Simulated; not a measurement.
# Lu4Si4Cu4, PBE with spin-orbit coupling: a self-consistent calculation at fixed positions

Program: an electronic-structure code (development build), plane waves with its own PAW datasets. The cell is a known structure type with other elements put in, then strained and with its atoms displaced. It was generated, and needn't be a real material.

## Input

Lengths are in Å, energies in eV and positions fractional. Keys for the starting density, mixing and convergence are left out.

```yaml
crystal:
  lattice:
    - [6.866791, 0.034075, -0.048948]
    - [0.019796, 3.96628, -0.102429]
    - [-0.056261, -0.202661, 7.938938]
  atoms:
    - { symbol: Lu, position: [0.00842, 0.222332, 0.648309] }
    - { symbol: Lu, position: [0.47953, 0.732341, 0.194315] }
    - { symbol: Lu, position: [0.536525, 0.211627, 0.837662] }
    - { symbol: Lu, position: [0.972383, 0.759048, 0.293087] }
    - { symbol: Si, position: [0.241399, 0.262435, 0.35947] }
    - { symbol: Si, position: [0.232673, 0.710187, 0.893471] }
    - { symbol: Si, position: [0.80944, 0.26246, 0.10902] }
    - { symbol: Si, position: [0.722055, 0.760191, 0.631681] }
    - { symbol: Cu, position: [0.152115, 0.290267, 0.047281] }
    - { symbol: Cu, position: [0.371521, 0.736833, 0.542516] }
    - { symbol: Cu, position: [0.630905, 0.214356, 0.442725] }
    - { symbol: Cu, position: [0.852801, 0.76314, 0.899595] }
kpoints:
  mp_grid: { grid: [3, 5, 3], shift: [0.0, 0.0, 0.0] }
magnetization:
  noncollinear: true
  spin_orbit: true
scf:
  occupations: { method: fermi_dirac, width: 0.0201 }
hamiltonian:
  pseudopotentials: { kind: paw_fr }
  xc: pbe
basis:
  ecutwfc: 420
```

## Result

- Free energy: -88049.1127 eV per cell, -7337.4261 eV per atom (its zero depends on the PAW datasets)
- Energy extrapolated to zero smearing: -88049.1112 eV per cell
- Valence electrons: 192
- k-points at the start of the run: 23
- Spin: spinor wavefunctions, with every site's spin moment under 0.01 μB

Electrons near each atom are the smooth valence density's integral over a sphere (radii in Å: Lu 1.40, Si 1.40, Cu 1.40). The spheres may overlap, only waves up to 11 Å⁻¹ are summed, and the values aren't ionic charges.

| Atom | Electrons |
|---|---|
| Lu 1 | 22.90 |
| Lu 2 | 22.87 |
| Lu 3 | 22.94 |
| Lu 4 | 23.01 |
| Si 5 | 3.49 |
| Si 6 | 3.47 |
| Si 7 | 3.49 |
| Si 8 | 3.62 |
| Cu 9 | 18.82 |
| Cu 10 | 18.49 |
| Cu 11 | 18.52 |
| Cu 12 | 18.70 |

Long-wave Fourier components of the smooth valence density, as the integral over the cell of the density times exp(-iG·r), in electrons:

| h k l | d, Å | Re | Im |
|---|---|---|---|
| 0 0 1 | 7.931 | -1.60 | -2.18 |
| 1 0 0 | 6.866 | -1.91 | 4.64 |
| 1 0 -1 | 5.227 | 12.3 | -3.36 |
| 1 0 1 | 5.156 | -2.92 | 1.15 |
| 0 0 2 | 3.965 | -1.90 | 4.91 |
| 0 1 0 | 3.962 | 5.91 | 1.49 |
| 0 1 -1 | 3.619 | -44.3 | -7.68 |
| 0 1 1 | 3.474 | 32.3 | 7.79 |
| 1 0 -2 | 3.454 | 28.1 | 0.00 |
| 1 1 0 | 3.446 | -1.21 | 8.18 |
| 2 0 0 | 3.433 | 53.3 | 1.23 |
| 1 -1 0 | 3.418 | -0.96 | 10.7 |
| 1 0 2 | 3.413 | -39.2 | -20.4 |
| 1 1 -1 | 3.222 | -36.0 | 12.5 |

This state isn't known to be the ground state.
